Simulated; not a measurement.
# BaBr2, PBE: a self-consistent calculation at fixed positions

Program: an electronic-structure code (development build), plane waves with its own PAW datasets. The cell is a known structure type with other elements put in, at an estimated volume. It was generated, and needn't be a real material.

## Input

Lengths are in Å, energies in eV and positions fractional. Keys for the starting density, mixing and convergence are left out.

```yaml
crystal:
  lattice:
    - [0.0, 3.79233, 3.79233]
    - [3.79233, 0.0, 3.79233]
    - [3.79233, 3.79233, 0.0]
  atoms:
    - { symbol: Ba, position: [0.0, 0.0, 0.0] }
    - { symbol: Br, position: [0.25, 0.25, 0.25] }
    - { symbol: Br, position: [0.75, 0.75, 0.75] }
kpoints:
  mp_grid: { grid: [4, 4, 4], shift: [0.0, 0.0, 0.0] }
magnetization:
  spin_polarized: false
scf:
  occupations: { method: gaussian, width: 0.2138 }
  lower_state_search: "off"
hamiltonian:
  pseudopotentials: { kind: paw }
  xc: pbe
basis:
  ecutwfc: 420
```

## Result

- Free energy: -11522.6492 eV per cell, -3840.8831 eV per atom (its zero depends on the PAW datasets)
- Energy extrapolated to zero smearing: -11522.6492 eV per cell
- Valence electrons: 24
- k-points at the start of the run: 8
- Spin: not polarised

Electrons near each atom are the smooth valence density's integral over a sphere (radii in Å: Ba 1.40, Br 1.40). The spheres may overlap, only waves up to 11 Å⁻¹ are summed, and the values aren't ionic charges.

| Atom | Electrons |
|---|---|
| Ba 1 | 7.33 |
| Br 2 | 6.14 |
| Br 3 | 6.14 |

Long-wave Fourier components of the smooth valence density, as the integral over the cell of the density times exp(-iG·r), in electrons:

| h k l | d, Å | Re | Im |
|---|---|---|---|
| 1 1 1 | 4.379 | 5.67 | 0.00 |
| 0 0 1 | 4.379 | 5.67 | 0.00 |
| 0 1 0 | 4.379 | 5.67 | 0.00 |
| 1 0 0 | 4.379 | 5.67 | 0.00 |
| 0 1 1 | 3.792 | -3.39 | 0.00 |
| 1 0 1 | 3.792 | -3.39 | 0.00 |
| 1 1 0 | 3.792 | -3.39 | 0.00 |
| 1 1 2 | 2.682 | 7.28 | 0.00 |
| 1 2 1 | 2.682 | 7.28 | 0.00 |
| 1 -1 0 | 2.682 | 7.28 | 0.00 |
| 2 1 1 | 2.682 | 7.28 | 0.00 |
| 0 1 -1 | 2.682 | 7.28 | 0.00 |
| 1 0 -1 | 2.682 | 7.28 | 0.00 |
| 0 2 1 | 2.287 | 1.73 | 0.00 |

This state isn't known to be the ground state.
